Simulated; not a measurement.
# La4Ni2N8, PBE +U: a self-consistent calculation at fixed positions

Program: an electronic-structure code (development build), plane waves with its own PAW datasets. The cell is a known structure type with other elements put in, at an estimated volume. It was generated, and needn't be a real material.

## Input

Lengths are in Å, energies in eV and positions fractional. Keys for the starting density, mixing and convergence are left out.

```yaml
crystal:
  lattice:
    - [0.0, 3.94285653, 0.0]
    - [7.88571305, 0.0, 0.0]
    - [1.97142826, 1.97142826, -6.44370202]
  atoms:
    - { symbol: La, position: [0.3614, 0.1807, 0.2772] }
    - { symbol: La, position: [0.3614, 0.6807, 0.2772] }
    - { symbol: La, position: [0.6386, 0.3193, 0.7228] }
    - { symbol: La, position: [0.6386, 0.8193, 0.7228] }
    - { symbol: Ni, position: [0.0, 0.0, 0.0] }
    - { symbol: Ni, position: [0.0, 0.5, 0.0] }
    - { symbol: "N", position: [0.5, 0.0, 0.0] }
    - { symbol: "N", position: [0.5, 0.5, 0.0] }
    - { symbol: "N", position: [0.0, 0.25, 0.0] }
    - { symbol: "N", position: [0.0, 0.75, 0.0] }
    - { symbol: "N", position: [0.177, 0.0885, 0.646] }
    - { symbol: "N", position: [0.177, 0.5885, 0.646] }
    - { symbol: "N", position: [0.823, 0.4115, 0.354] }
    - { symbol: "N", position: [0.823, 0.9115, 0.354] }
kpoints:
  mp_grid: { grid: [5, 3, 3], shift: [0.0, 0.5, 0.0] }
magnetization:
  spin_polarized: false
scf:
  occupations: { method: gaussian, width: 0.0699 }
hamiltonian:
  pseudopotentials: { kind: paw }
  xc: pbe
  hubbard: { projectors: atomic, sites: [{ species: Ni, l: d, u_eff: 1.46 }] }
basis:
  ecutwfc: 420
```

## Result

- Free energy: -39753.7945 eV per cell, -2839.5568 eV per atom (its zero depends on the PAW datasets)
- Energy extrapolated to zero smearing: -39753.7727 eV per cell
- Valence electrons: 120
- k-points at the start of the run: 23
- Spin: not polarised

Electrons near each atom are the smooth valence density's integral over a sphere (radii in Å: La 1.40, Ni 1.38, N 1.02). The spheres may overlap, only waves up to 11 Å⁻¹ are summed, and the values aren't ionic charges.

| Atom | Electrons |
|---|---|
| La 1 | 8.25 |
| La 2 | 8.25 |
| La 3 | 8.25 |
| La 4 | 8.25 |
| Ni 5 | 18.17 |
| Ni 6 | 18.17 |
| N 7 | 4.71 |
| N 8 | 4.71 |
| N 9 | 4.71 |
| N 10 | 4.71 |
| N 11 | 4.59 |
| N 12 | 4.59 |
| N 13 | 4.59 |
| N 14 | 4.59 |

Eigenvalues of the Hubbard occupation matrices (for one spin):

- Ni 5 3d: 0.73 0.77 0.95 0.96 0.97
- Ni 6 3d: 0.73 0.77 0.95 0.96 0.97

Long-wave Fourier components of the smooth valence density, as its integral over the cell times exp(-iG·r), in electrons:

| h k l | d, Å | Re | Im |
|---|---|---|---|
| 0 0 1 | 6.444 | 34.8 | 0.00 |
| 1 0 0 | 3.770 | 22.1 | 0.00 |
| 1 0 1 | 3.770 | 22.1 | 0.00 |
| 0 2 0 | 3.770 | 22.1 | 0.00 |
| 0 2 1 | 3.770 | 22.1 | 0.00 |
| 0 0 2 | 3.222 | 21.4 | 0.00 |
| 1 0 2 | 2.905 | 26.6 | 0.00 |
| 1 0 -1 | 2.905 | 26.6 | 0.00 |
| 0 2 -1 | 2.905 | 26.6 | 0.00 |
| 0 2 2 | 2.905 | 26.6 | 0.00 |
| 1 -2 0 | 2.788 | 40.2 | 0.00 |
| 1 2 1 | 2.788 | 40.2 | 0.00 |
| 1 2 0 | 2.559 | 4.06 | 0.00 |
| 1 -2 1 | 2.559 | 4.06 | 0.00 |

This state isn't known to be the ground state.
